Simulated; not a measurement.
# Cl6Ti2, PBEsol: a self-consistent calculation at fixed positions

Program: an electronic-structure code (development build), plane waves with its own PAW datasets. The cell is a known structure type with other elements put in, at an estimated volume. It was generated, and needn't be a real material.

## Input

Lengths are in Å, energies in eV and positions fractional. Keys for the starting density, mixing and convergence are left out.

```yaml
crystal:
  lattice:
    - [6.249436, 0.0, 0.0]
    - [-3.124718, 5.412173, 0.0]
    - [0.0, 0.0, 5.696913]
  atoms:
    - { symbol: Cl, position: [0.31705, 0.0, 0.25] }
    - { symbol: Cl, position: [0.31705, 0.31705, 0.75] }
    - { symbol: Cl, position: [0.0, 0.31705, 0.25] }
    - { symbol: Cl, position: [0.68295, 0.0, 0.75] }
    - { symbol: Cl, position: [0.68295, 0.68295, 0.25] }
    - { symbol: Cl, position: [0.0, 0.68295, 0.75] }
    - { symbol: Ti, position: [0.0, 0.0, 0.0] }
    - { symbol: Ti, position: [0.0, 0.0, 0.5] }
kpoints:
  mp_grid: { grid: [4, 4, 3], shift: [0.0, 0.0, 0.5] }
magnetization:
  spin_polarized: false
scf:
  occupations: { method: fermi_dirac }
  lower_state_search: "off"
hamiltonian:
  pseudopotentials: { kind: paw }
  xc: pbesol
basis:
  ecutwfc: 420
```

## Result

- Free energy: -11325.6223 eV per cell, -1415.7028 eV per atom (its zero depends on the PAW datasets)
- Energy extrapolated to zero smearing: -11325.5128 eV per cell
- Valence electrons: 66
- k-points at the start of the run: 8
- Spin: not polarised

Electrons near each atom are the smooth valence density's integral over a sphere (radii in Å: Cl 1.28, Ti 1.40). The spheres may overlap, only waves up to 11 Å⁻¹ are summed, and the values aren't ionic charges.

| Atom | Electrons |
|---|---|
| Cl 1 | 6.20 |
| Cl 2 | 6.20 |
| Cl 3 | 6.20 |
| Cl 4 | 6.20 |
| Cl 5 | 6.20 |
| Cl 6 | 6.20 |
| Ti 7 | 10.97 |
| Ti 8 | 10.97 |

Long-wave Fourier components of the smooth valence density, as its integral over the cell times exp(-iG·r), in electrons:

| h k l | d, Å | Re | Im |
|---|---|---|---|
| 0 1 0 | 5.412 | 21.8 | 0.00 |
| 1 0 0 | 5.412 | 21.8 | 0.00 |
| 1 -1 0 | 5.412 | 21.8 | 0.00 |
| 1 1 0 | 3.125 | 4.12 | 0.00 |
| 1 -2 0 | 3.125 | 4.12 | 0.00 |
| 2 -1 0 | 3.125 | 4.12 | 0.00 |
| 0 0 2 | 2.849 | -5.71 | 0.00 |
| 1 1 1 | 2.740 | -15.5 | 0.00 |
| 1 1 -1 | 2.740 | 15.5 | 0.00 |
| 1 -2 1 | 2.740 | -15.5 | 0.00 |
| 1 -2 -1 | 2.740 | 15.5 | 0.00 |
| 2 -1 1 | 2.740 | 15.5 | 0.00 |
| 2 -1 -1 | 2.740 | -15.5 | 0.00 |
| 0 2 0 | 2.706 | 11.1 | 0.00 |

This state isn't known to be the ground state.
